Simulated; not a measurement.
# PbO3Mn, r2SCANh: a self-consistent calculation at fixed positions

Program: an electronic-structure code (development build), plane waves with its own PAW datasets. The cell is a known structure type with other elements put in, at an estimated volume. It was generated, and needn't be a real material.

## Input

Lengths are in Å, energies in eV and positions fractional. Keys for the starting density, mixing and convergence are left out.

```yaml
crystal:
  lattice:
    - [2.92296, 2.926433, 0.0]
    - [2.92296, -2.926433, 0.0]
    - [0.0, 0.0, -4.103061]
  atoms:
    - { symbol: Pb, position: [0.0, 0.0, 0.0], spin: 0.0 }
    - { symbol: O, position: [0.482, 0.038, 0.5], spin: 0.0 }
    - { symbol: O, position: [0.962, 0.518, 0.5], spin: 0.0 }
    - { symbol: O, position: [0.48, 0.52, 0.0], spin: 0.0 }
    - { symbol: Mn, position: [0.469, 0.531, 0.5], spin: 4.5 }
kpoints:
  mp_grid: { grid: [3, 3, 3], shift: [0, 0, 0] }
magnetization:
  spin_polarized: true
scf:
  occupations: { method: fermi_dirac }
hamiltonian:
  pseudopotentials: { kind: paw }
  xc: r2scanh
basis:
  ecutwfc: 500
```

## Result

The hybrid ran on the mesh above. Its free energy and density were then corrected to a 4×4×5 mesh, by adding the change that an r2SCAN run showed between the two meshes.

- Free energy: -17526.9563 eV per cell, -3505.3913 eV per atom (its zero depends on the PAW datasets)
- Valence electrons: 47
- k-points at the start of the run: 8
- Spin: collinear
- Total spin moment of the cell: about 3.0 μB

Electrons near each atom are the smooth valence density's integral over a sphere (radii in Å: Pb 1.40, O 0.95, Mn 1.40). The spheres may overlap, only waves up to 11 Å⁻¹ are summed, and the values aren't ionic charges. The spin moments are the program's own, from other spheres that don't overlap.

| Atom | Electrons | Spin moment, μB |
|---|---|---|
| Pb 1 | 11.64 | -0.03 |
| O 2 | 5.56 | -0.31 |
| O 3 | 5.56 | -0.31 |
| O 4 | 5.58 | -0.23 |
| Mn 5 | 14.44 | 3.45 |

Long-wave Fourier components of the smooth valence density, as its integral over the cell times exp(-iG·r), in electrons:

| h k l | d, Å | Re | Im |
|---|---|---|---|
| 0 1 0 | 4.136 | -7.35 | 2.29 |
| 1 0 0 | 4.136 | -7.35 | -2.29 |
| 0 0 1 | 4.103 | -7.42 | 0.00 |
| 1 -1 0 | 2.926 | 12.5 | 1.85 |
| 1 1 0 | 2.923 | 12.9 | 0.00 |
| 0 1 1 | 2.913 | 12.7 | -0.83 |
| 0 1 -1 | 2.913 | 12.7 | -0.83 |
| 1 0 1 | 2.913 | 12.7 | 0.83 |
| 1 0 -1 | 2.913 | 12.7 | 0.83 |
| 1 -1 1 | 2.382 | 8.16 | 0.17 |
| 1 -1 -1 | 2.382 | 8.16 | 0.17 |
| 1 1 1 | 2.381 | 8.02 | 0.00 |
| 1 1 -1 | 2.381 | 8.02 | 0.00 |
| 0 2 0 | 2.068 | 20.6 | -5.87 |

This state isn't known to be the ground state.
